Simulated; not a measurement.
# K4Ge2As4, PBE: a self-consistent calculation at fixed positions

Program: an electronic-structure code (development build), plane waves with its own PAW datasets. The cell is strained, with displaced atoms. It was generated, and needn't be a real material.

## Input

Lengths are in Å, energies in eV and positions fractional. Keys for the starting density, mixing and convergence are left out.

```yaml
crystal:
  lattice:
    - [-0.044087, -0.13643, 6.281187]
    - [6.531153, -3.571742, 3.169062]
    - [6.606433, 3.630737, -3.258556]
  atoms:
    - { symbol: K, position: [0.334362, 0.022534, 0.699282] }
    - { symbol: K, position: [0.644764, 0.988379, 0.303936] }
    - { symbol: K, position: [0.166755, 0.687864, 0.014222] }
    - { symbol: K, position: [0.842355, 0.294938, 0.995588] }
    - { symbol: Ge, position: [0.253695, 0.492785, 0.5027] }
    - { symbol: Ge, position: [0.736883, 0.515728, 0.497997] }
    - { symbol: As, position: [0.321887, 0.772452, 0.438588] }
    - { symbol: As, position: [0.681246, 0.211774, 0.577964] }
    - { symbol: As, position: [0.165907, 0.443886, 0.76902] }
    - { symbol: As, position: [0.812753, 0.576518, 0.215866] }
kpoints:
  mp_grid: { grid: [4, 3, 3], shift: [0.0, 0.5, 0.0] }
magnetization:
  spin_polarized: false
scf:
  occupations: { method: fermi_dirac }
  lower_state_search: "off"
hamiltonian:
  pseudopotentials: { kind: paw }
  xc: pbe
basis:
  ecutwfc: 420
```

## Result

- Free energy: -34169.2584 eV per cell, -3416.9258 eV per atom (its zero depends on the PAW datasets)
- Energy extrapolated to zero smearing: -34169.2560 eV per cell
- Valence electrons: 124
- k-points at the start of the run: 19
- Spin: not polarised

Electrons near each atom are the smooth valence density's integral over a sphere (radii in Å: K 1.40, Ge 1.40, As 1.40). The spheres may overlap, only waves up to 11 Å⁻¹ are summed, and the values aren't ionic charges.

| Atom | Electrons |
|---|---|
| K 1 | 7.83 |
| K 2 | 7.84 |
| K 3 | 7.84 |
| K 4 | 7.84 |
| Ge 5 | 13.19 |
| Ge 6 | 13.17 |
| As 7 | 14.20 |
| As 8 | 14.13 |
| As 9 | 14.18 |
| As 10 | 14.13 |

Long-wave Fourier components of the smooth valence density, as its integral over the cell times exp(-iG·r), in electrons:

| h k l | d, Å | Re | Im |
|---|---|---|---|
| 0 1 1 | 6.568 | 31.3 | -0.77 |
| 0 0 1 | 6.242 | -35.1 | 1.14 |
| 0 1 0 | 6.198 | -34.7 | 1.73 |
| 1 0 -1 | 5.693 | -0.53 | -0.18 |
| 1 1 0 | 5.634 | 0.29 | 0.73 |
| 1 1 -1 | 4.793 | 2.38 | -1.53 |
| 1 0 0 | 4.596 | -1.30 | 0.15 |
| 1 0 -2 | 3.902 | -20.8 | -0.43 |
| 1 2 0 | 3.842 | 21.2 | -0.77 |
| 1 -1 -1 | 3.773 | 18.3 | 1.32 |
| 1 1 1 | 3.758 | -20.8 | -0.42 |
| 0 1 2 | 3.736 | -25.5 | 2.74 |
| 0 2 1 | 3.707 | -23.2 | 2.75 |
| 1 -1 -2 | 3.614 | 0.16 | 1.50 |

This state isn't known to be the ground state.
